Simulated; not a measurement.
# Mg4F11K4, PBE: a self-consistent calculation at fixed positions

Program: an electronic-structure code (development build), plane waves with its own PAW datasets. The cell is a crystal's, with a point defect. It was generated, and needn't be a real material.

## Input

Lengths are in Å, energies in eV and positions fractional. Keys for the starting density, mixing and convergence are left out.

```yaml
crystal:
  lattice:
    - [4.0228423, 4.0228423, 0.0]
    - [-4.0228423, 4.0228423, 0.0]
    - [0.0, 0.0, 8.0456846]
  atoms:
    - { symbol: Mg, position: [0.0, 0.0, 0.0] }
    - { symbol: Mg, position: [0.0, 0.0, 0.5] }
    - { symbol: Mg, position: [0.5, 0.5, 0.005645968], spin: 0.5 }
    - { symbol: Mg, position: [0.5, 0.5, 0.494354032], spin: 0.5 }
    - { symbol: F, position: [0.25, 0.75, 0.0] }
    - { symbol: F, position: [0.25, 0.75, 0.5] }
    - { symbol: F, position: [0.75, 0.25, 0.0] }
    - { symbol: F, position: [0.75, 0.25, 0.5] }
    - { symbol: F, position: [0.25, 0.25, 0.0] }
    - { symbol: F, position: [0.25, 0.25, 0.5] }
    - { symbol: F, position: [0.75, 0.75, 0.0] }
    - { symbol: F, position: [0.75, 0.75, 0.5] }
    - { symbol: F, position: [0.0, 0.0, 0.25] }
    - { symbol: F, position: [0.0, 0.0, 0.75] }
    - { symbol: F, position: [0.5, 0.5, 0.25] }
    - { symbol: K, position: [0.5, 0.0, 0.25] }
    - { symbol: K, position: [0.5, 0.0, 0.75] }
    - { symbol: K, position: [0.0, 0.5, 0.25] }
    - { symbol: K, position: [0.0, 0.5, 0.75] }
kpoints:
  mp_grid: { grid: [3, 3, 3], shift: [0.0, 0.0, 0.0] }
magnetization:
  spin_polarized: true
scf:
  occupations: { method: gaussian, width: 0.0136 }
hamiltonian:
  pseudopotentials: { kind: paw }
  xc: pbe
basis:
  ecutwfc: 420
```

## Result

- Free energy: -22766.6000 eV per cell, -1198.2421 eV per atom (its zero depends on the PAW datasets)
- Energy extrapolated to zero smearing: -22766.6000 eV per cell
- Valence electrons: 153
- k-points at the start of the run: 6
- Spin: collinear
- Total spin moment of the cell: about -1.0 μB

Electrons near each atom are the smooth valence density's integral over a sphere (radii in Å: Mg 1.40, F 0.96, K 1.40). The spheres may overlap, only waves up to 11 Å⁻¹ are summed, and the values aren't ionic charges. The spin moments are the program's own, from other spheres that don't overlap.

| Atom | Electrons | Spin moment, μB |
|---|---|---|
| Mg 1 | 9.76 | 0.00 |
| Mg 2 | 9.76 | 0.00 |
| Mg 3 | 9.63 | -0.02 |
| Mg 4 | 9.63 | -0.02 |
| F 5 | 6.75 | -0.01 |
| F 6 | 6.75 | -0.01 |
| F 7 | 6.75 | -0.01 |
| F 8 | 6.75 | -0.01 |
| F 9 | 6.75 | -0.01 |
| F 10 | 6.75 | -0.01 |
| F 11 | 6.75 | -0.01 |
| F 12 | 6.75 | -0.01 |
| F 13 | 6.75 | 0.00 |
| F 14 | 6.75 | 0.00 |
| F 15 | 6.77 | 0.00 |
| K 16 | 7.84 | 0.00 |
| K 17 | 7.85 | -0.03 |
| K 18 | 7.84 | 0.00 |
| K 19 | 7.85 | -0.03 |

Long-wave Fourier components of the smooth valence density, as its integral over the cell times exp(-iG·r), in electrons:

| h k l | d, Å | Re | Im |
|---|---|---|---|
| 0 0 1 | 8.046 | 0.00 | -7.37 |
| 0 1 0 | 5.689 | 6.53 | 0.00 |
| 1 0 0 | 5.689 | 6.53 | 0.00 |
| 0 1 1 | 4.645 | 0.00 | 6.87 |
| 0 1 -1 | 4.645 | 0.00 | -6.87 |
| 1 0 1 | 4.645 | 0.00 | 6.87 |
| 1 0 -1 | 4.645 | 0.00 | -6.87 |
| 0 0 2 | 4.023 | 37.3 | 0.00 |
| 1 1 0 | 4.023 | 25.2 | 0.00 |
| 1 -1 0 | 4.023 | 25.2 | 0.00 |
| 1 1 1 | 3.598 | 0.00 | -6.42 |
| 1 1 -1 | 3.598 | 0.00 | 6.42 |
| 1 -1 1 | 3.598 | 0.00 | -6.42 |
| 1 -1 -1 | 3.598 | 0.00 | 6.42 |

This state isn't known to be the ground state.
